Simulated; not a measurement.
# SmCe7O16, PBE +U: a self-consistent calculation at fixed positions

Program: an electronic-structure code (development build), plane waves with its own PAW datasets. The cell is a crystal's, with a point defect. It was generated, and needn't be a real material.

## Input

Lengths are in Å, energies in eV and positions fractional. Keys for the starting density, mixing and convergence are left out.

```yaml
crystal:
  lattice:
    - [0.0, 5.37574104, 5.37574104]
    - [5.37574104, 0.0, 5.37574104]
    - [5.37574104, 5.37574104, 0.0]
  atoms:
    - { symbol: Sm, position: [0.0, 0.0, 0.0], spin: 5.0 }
    - { symbol: Ce, position: [0.0, 0.0, 0.5] }
    - { symbol: Ce, position: [0.0, 0.5, 0.0] }
    - { symbol: Ce, position: [0.0, 0.5, 0.5] }
    - { symbol: Ce, position: [0.5, 0.0, 0.0] }
    - { symbol: Ce, position: [0.5, 0.0, 0.5] }
    - { symbol: Ce, position: [0.5, 0.5, 0.0] }
    - { symbol: Ce, position: [0.5, 0.5, 0.5] }
    - { symbol: O, position: [0.130125478, 0.130125478, 0.130125478] }
    - { symbol: O, position: [0.130125478, 0.130125478, 0.609623566] }
    - { symbol: O, position: [0.130125478, 0.609623566, 0.130125478] }
    - { symbol: O, position: [0.125, 0.625, 0.625] }
    - { symbol: O, position: [0.609623566, 0.130125478, 0.130125478] }
    - { symbol: O, position: [0.625, 0.125, 0.625] }
    - { symbol: O, position: [0.625, 0.625, 0.125] }
    - { symbol: O, position: [0.625, 0.625, 0.625] }
    - { symbol: O, position: [0.375, 0.375, 0.375] }
    - { symbol: O, position: [0.375, 0.375, 0.875] }
    - { symbol: O, position: [0.375, 0.875, 0.375] }
    - { symbol: O, position: [0.390376434, 0.869874522, 0.869874522] }
    - { symbol: O, position: [0.875, 0.375, 0.375] }
    - { symbol: O, position: [0.869874522, 0.390376434, 0.869874522] }
    - { symbol: O, position: [0.869874522, 0.869874522, 0.390376434] }
    - { symbol: O, position: [0.869874522, 0.869874522, 0.869874522] }
kpoints:
  mp_grid: { grid: [3, 3, 3], shift: [0.0, 0.0, 0.0] }
magnetization:
  spin_polarized: true
scf:
  occupations: { method: gaussian, width: 0.028 }
hamiltonian:
  pseudopotentials: { kind: paw }
  xc: pbe
  hubbard:
    projectors: all-electron-ortho-atomic
    sites: [{ species: Sm, l: f, u_eff: 2.93 }]
basis:
  ecutwfc: 420
total_charge: -1
```

## Result

- Free energy: -63379.6098 eV per cell, -2640.8171 eV per atom (its zero depends on the PAW datasets)
- Energy extrapolated to zero smearing: -63379.6098 eV per cell
- Valence electrons: 197
- k-points at the start of the run: 14 (the crystal's symmetry wasn't imposed)
- Spin: collinear
- Total spin moment of the cell: about 5.0 μB

Electrons near each atom are the smooth valence density's integral over a sphere (radii in Å: Sm 1.40, Ce 1.40, O 0.95). The spheres may overlap, only waves up to 11 Å⁻¹ are summed, and the values aren't ionic charges. The spin moments are the program's own, from other spheres that don't overlap.

| Atom | Electrons | Spin moment, μB |
|---|---|---|
| Sm 1 | 13.71 | 4.93 |
| Ce 2 | 9.58 | 0.00 |
| Ce 3 | 9.58 | 0.00 |
| Ce 4 | 9.58 | 0.00 |
| Ce 5 | 9.58 | 0.00 |
| Ce 6 | 9.58 | 0.00 |
| Ce 7 | 9.58 | 0.00 |
| Ce 8 | 9.55 | 0.00 |
| O 9 | 5.72 | -0.01 |
| O 10 | 5.72 | -0.01 |
| O 11 | 5.72 | -0.01 |
| O 12 | 5.72 | 0.00 |
| O 13 | 5.72 | -0.01 |
| O 14 | 5.72 | 0.00 |
| O 15 | 5.72 | 0.00 |
| O 16 | 5.72 | 0.00 |
| O 17 | 5.72 | 0.00 |
| O 18 | 5.72 | 0.00 |
| O 19 | 5.72 | 0.00 |
| O 20 | 5.72 | -0.01 |
| O 21 | 5.72 | 0.00 |
| O 22 | 5.72 | -0.01 |
| O 23 | 5.72 | -0.01 |
| O 24 | 5.72 | -0.01 |

Eigenvalues of the Hubbard occupation matrices (spin up; spin down):

- Sm 1 4f: 0.03 0.10 1.00 1.00 1.00 1.00 1.00; 0.01 0.01 0.01 0.01 0.01 0.01 0.04

Long-wave Fourier components of the smooth valence density, as its integral over the cell times exp(-iG·r), in electrons:

| h k l | d, Å | Re | Im |
|---|---|---|---|
| 0 0 1 | 6.207 | 2.58 | 0.00 |
| 0 1 0 | 6.207 | 2.57 | 0.00 |
| 1 0 0 | 6.207 | 2.58 | 0.00 |
| 1 1 1 | 6.207 | 2.58 | 0.00 |
| 0 1 1 | 5.376 | 1.22 | 0.00 |
| 1 0 1 | 5.376 | 1.22 | 0.00 |
| 1 1 0 | 5.376 | 1.22 | 0.00 |
| 1 2 1 | 3.801 | 4.33 | 0.00 |
| 2 1 1 | 3.801 | 4.33 | 0.00 |
| 0 1 -1 | 3.801 | 4.33 | 0.00 |
| 1 0 -1 | 3.801 | 4.33 | 0.00 |
| 1 1 2 | 3.801 | 4.33 | 0.00 |
| 1 -1 0 | 3.801 | 4.33 | 0.00 |
| 0 1 2 | 3.242 | 3.81 | 0.00 |

This state isn't known to be the ground state. An open f shell has many self-consistent states, and a run often ends in a higher one.
